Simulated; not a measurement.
# Pr2Hg2Cl2, r2SCAN: a self-consistent calculation at fixed positions

Program: an electronic-structure code (development build), plane waves with its own PAW datasets. The cell is a known structure type with other elements put in, at an estimated volume. It was generated, and needn't be a real material.

## Input

Lengths are in Å, energies in eV and positions fractional. Keys for the starting density, mixing and convergence are left out.

```yaml
crystal:
  lattice:
    - [4.403861, 0.0, 0.0]
    - [0.0, 4.403861, 0.0]
    - [0.0, 0.0, 7.433036]
  atoms:
    - { symbol: Pr, position: [0.0, 0.5, 0.17] }
    - { symbol: Pr, position: [0.5, 0.0, 0.83] }
    - { symbol: Hg, position: [0.0, 0.0, 0.0] }
    - { symbol: Hg, position: [0.5, 0.5, 0.0] }
    - { symbol: Cl, position: [0.0, 0.5, 0.63] }
    - { symbol: Cl, position: [0.5, 0.0, 0.37] }
kpoints:
  mp_grid: { grid: [4, 4, 3], shift: [0.5, 0.5, 0.5] }
magnetization:
  spin_polarized: false
scf:
  occupations: { method: fermi_dirac, width: 0.0202 }
  lower_state_search: standard
hamiltonian:
  pseudopotentials: { kind: paw }
  xc: r2scan
basis:
  ecutwfc: 500
```

## Result

- Free energy: -43715.4008 eV per cell, -7285.9001 eV per atom (its zero depends on the PAW datasets)
- Energy extrapolated to zero smearing: -43715.3982 eV per cell
- Valence electrons: 80
- k-points at the start of the run: 24 (the crystal's symmetry wasn't imposed)
- Spin: not polarised

Electrons near each atom are the smooth valence density's integral over a sphere (radii in Å: Pr 1.40, Hg 1.40, Cl 1.28). The spheres may overlap, only waves up to 11 Å⁻¹ are summed, and the values aren't ionic charges.

| Atom | Electrons |
|---|---|
| Pr 1 | 10.94 |
| Pr 2 | 10.94 |
| Hg 3 | 19.37 |
| Hg 4 | 19.37 |
| Cl 5 | 6.17 |
| Cl 6 | 6.17 |

Long-wave Fourier components of the smooth valence density, as its integral over the cell times exp(-iG·r), in electrons:

| h k l | d, Å | Re | Im |
|---|---|---|---|
| 0 0 1 | 7.433 | 38.8 | 0.00 |
| 0 1 1 | 3.789 | 0.00 | 6.12 |
| 0 1 -1 | 3.789 | 0.00 | -6.12 |
| 1 0 1 | 3.789 | 0.00 | -6.12 |
| 1 0 -1 | 3.789 | 0.00 | 6.12 |
| 0 0 2 | 3.716 | 21.2 | 0.00 |
| 1 1 0 | 3.114 | 6.52 | 0.00 |
| 1 -1 0 | 3.114 | 6.52 | 0.00 |
| 1 1 1 | 2.872 | 23.4 | 0.00 |
| 1 1 -1 | 2.872 | 23.4 | 0.00 |
| 1 -1 1 | 2.872 | 23.4 | 0.00 |
| 1 -1 -1 | 2.872 | 23.4 | 0.00 |
| 0 1 2 | 2.840 | 0.00 | 15.4 |
| 0 1 -2 | 2.840 | 0.00 | -15.4 |

This state isn't known to be the ground state.
